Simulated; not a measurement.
# PtGe2Al2, a composed functional: a self-consistent calculation at fixed positions

Program: an electronic-structure code (development build), plane waves with its own PAW datasets. The cell is a known structure type with other elements put in, at an estimated volume. It was generated, and needn't be a real material.

## Input

Lengths are in Å, energies in eV and positions fractional. Keys for the starting density, mixing and convergence are left out.

```yaml
crystal:
  lattice:
    - [2.039027, 3.531698, 0.0]
    - [-2.039027, 3.531698, 0.0]
    - [0.0, 0.0, 6.898244]
  atoms:
    - { symbol: Pt, position: [0.0, 0.0, 0.0] }
    - { symbol: Ge, position: [0.33333, 0.33334, 0.2585] }
    - { symbol: Ge, position: [0.66667, 0.66666, 0.7415] }
    - { symbol: Al, position: [0.33333, 0.33334, 0.6323] }
    - { symbol: Al, position: [0.66667, 0.66666, 0.3677] }
kpoints:
  mp_grid: { grid: [3, 3, 2], shift: [0, 0, 0] }
magnetization:
  spin_polarized: false
scf:
  occupations: { method: fermi_dirac }
hamiltonian:
  pseudopotentials: { kind: paw }
  xc:
    exchange: hjs_pbesol
    correlation: pbesol
    exx: { coeff: 0.335, omega: 0.171 }
basis:
  ecutwfc: 420
```

## Result

The hybrid ran on the mesh above. Its free energy and density were then corrected to a 5×5×3 mesh, by adding the change that a PBEsol run showed between the two meshes.

- Free energy: -22034.7055 eV per cell, -4406.9411 eV per atom (its zero depends on the PAW datasets)
- Valence electrons: 52
- k-points at the start of the run: 6
- Spin: not polarised

Electrons near each atom are the smooth valence density's integral over a sphere (radii in Å: Pt 1.40, Ge 1.40, Al 1.40). The spheres may overlap, only waves up to 11 Å⁻¹ are summed, and the values aren't ionic charges.

| Atom | Electrons |
|---|---|
| Pt 1 | 16.70 |
| Ge 2 | 13.07 |
| Ge 3 | 13.07 |
| Al 4 | 2.21 |
| Al 5 | 2.21 |

Long-wave Fourier components of the smooth valence density, as its integral over the cell times exp(-iG·r), in electrons:

| h k l | d, Å | Re | Im |
|---|---|---|---|
| 0 0 1 | 6.898 | 12.0 | 0.00 |
| 0 1 0 | 3.532 | 1.06 | 0.00 |
| 1 0 0 | 3.532 | 1.06 | 0.00 |
| 1 1 0 | 3.532 | 1.06 | 0.00 |
| 0 0 2 | 3.449 | -8.53 | 0.00 |
| 0 1 1 | 3.144 | -4.12 | 0.00 |
| 0 1 -1 | 3.144 | 28.8 | 0.00 |
| 1 0 1 | 3.144 | -4.12 | 0.00 |
| 1 0 -1 | 3.144 | 28.8 | 0.00 |
| 1 1 1 | 3.144 | 28.8 | 0.00 |
| 1 1 -1 | 3.144 | -4.12 | 0.00 |
| 0 1 2 | 2.468 | 18.8 | 0.00 |
| 0 1 -2 | 2.468 | 15.7 | 0.00 |
| 1 0 2 | 2.468 | 18.8 | 0.00 |

This state isn't known to be the ground state.
